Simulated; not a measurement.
# C3NH5, r2SCAN: a self-consistent calculation at fixed positions

Program: an electronic-structure code (development build), plane waves with its own PAW datasets. The system is an isolated atom, molecule or cluster in a periodic box.

## Input

Lengths are in Å, energies in eV and positions fractional. Keys for the starting density, mixing and convergence are left out.

```yaml
crystal:
  lattice:
    - [9.43203, 0.0, 0.0]
    - [0.0, 12.834974, 0.0]
    - [0.0, 0.0, 9.956124]
  atoms:
    - { symbol: C, position: [0.436681856, 0.468384846, 0.51654258] }
    - { symbol: C, position: [0.477624746, 0.546513714, 0.458786548] }
    - { symbol: "N", position: [0.476710386, 0.651216312, 0.417445] }
    - { symbol: C, position: [0.50771318, 0.363256146, 0.443338201] }
    - { symbol: H, position: [0.400630455, 0.453218439, 0.620458905] }
    - { symbol: H, position: [0.440858105, 0.705588942, 0.454545419] }
    - { symbol: H, position: [0.426232603, 0.344021238, 0.379541095] }
    - { symbol: H, position: [0.599369545, 0.379745866, 0.413382046] }
    - { symbol: H, position: [0.493247911, 0.294411058, 0.518411934] }
kpoints:
  mp_grid: { grid: [1, 1, 1], shift: [0.0, 0.0, 0.0] }
magnetization:
  spin_polarized: false
scf:
  occupations: { method: gaussian, width: 0.0137 }
  lower_state_search: "off"
hamiltonian:
  pseudopotentials: { kind: paw }
  xc: r2scan
basis:
  ecutwfc: 500
```

## Result

- Free energy: -1213.8282 eV per cell, -134.8698 eV per atom (its zero depends on the PAW datasets)
- Energy extrapolated to zero smearing: -1213.8282 eV per cell
- Valence electrons: 22
- k-points at the start of the run: 1
- Spin: not polarised

Electrons near each atom are the smooth valence density's integral over a sphere (radii in Å: C 1.06, N 1.02, H 0.66). The spheres may overlap, only waves up to 11 Å⁻¹ are summed, and the values aren't ionic charges.

| Atom | Electrons |
|---|---|
| C 1 | 4.72 |
| C 2 | 4.54 |
| N 3 | 5.33 |
| C 4 | 4.61 |
| H 5 | 0.81 |
| H 6 | 1.27 |
| H 7 | 0.96 |
| H 8 | 1.09 |
| H 9 | 0.79 |

Long-wave Fourier components of the smooth valence density, as its integral over the cell times exp(-iG·r), in electrons:

| h k l | d, Å | Re | Im |
|---|---|---|---|
| 0 1 0 | 12.835 | -15.6 | -0.18 |
| 0 0 1 | 9.956 | -19.3 | -5.07 |
| 1 0 0 | 9.432 | -20.0 | -3.24 |
| 0 1 1 | 7.867 | 14.8 | 3.19 |
| 0 1 -1 | 7.867 | 12.7 | -2.65 |
| 1 1 0 | 7.601 | 14.8 | 2.65 |
| 1 -1 0 | 7.601 | 13.4 | 2.64 |
| 1 0 1 | 6.847 | 17.4 | 7.56 |
| 1 0 -1 | 6.847 | 17.6 | -1.92 |
| 0 2 0 | 6.418 | 3.07 | 0.61 |
| 1 1 1 | 6.041 | -14.2 | -5.72 |
| 1 1 -1 | 6.041 | -11.9 | 0.84 |
| 1 -1 1 | 6.041 | -11.0 | -4.46 |
| 1 -1 -1 | 6.041 | -12.7 | 0.04 |

This state isn't known to be the ground state.
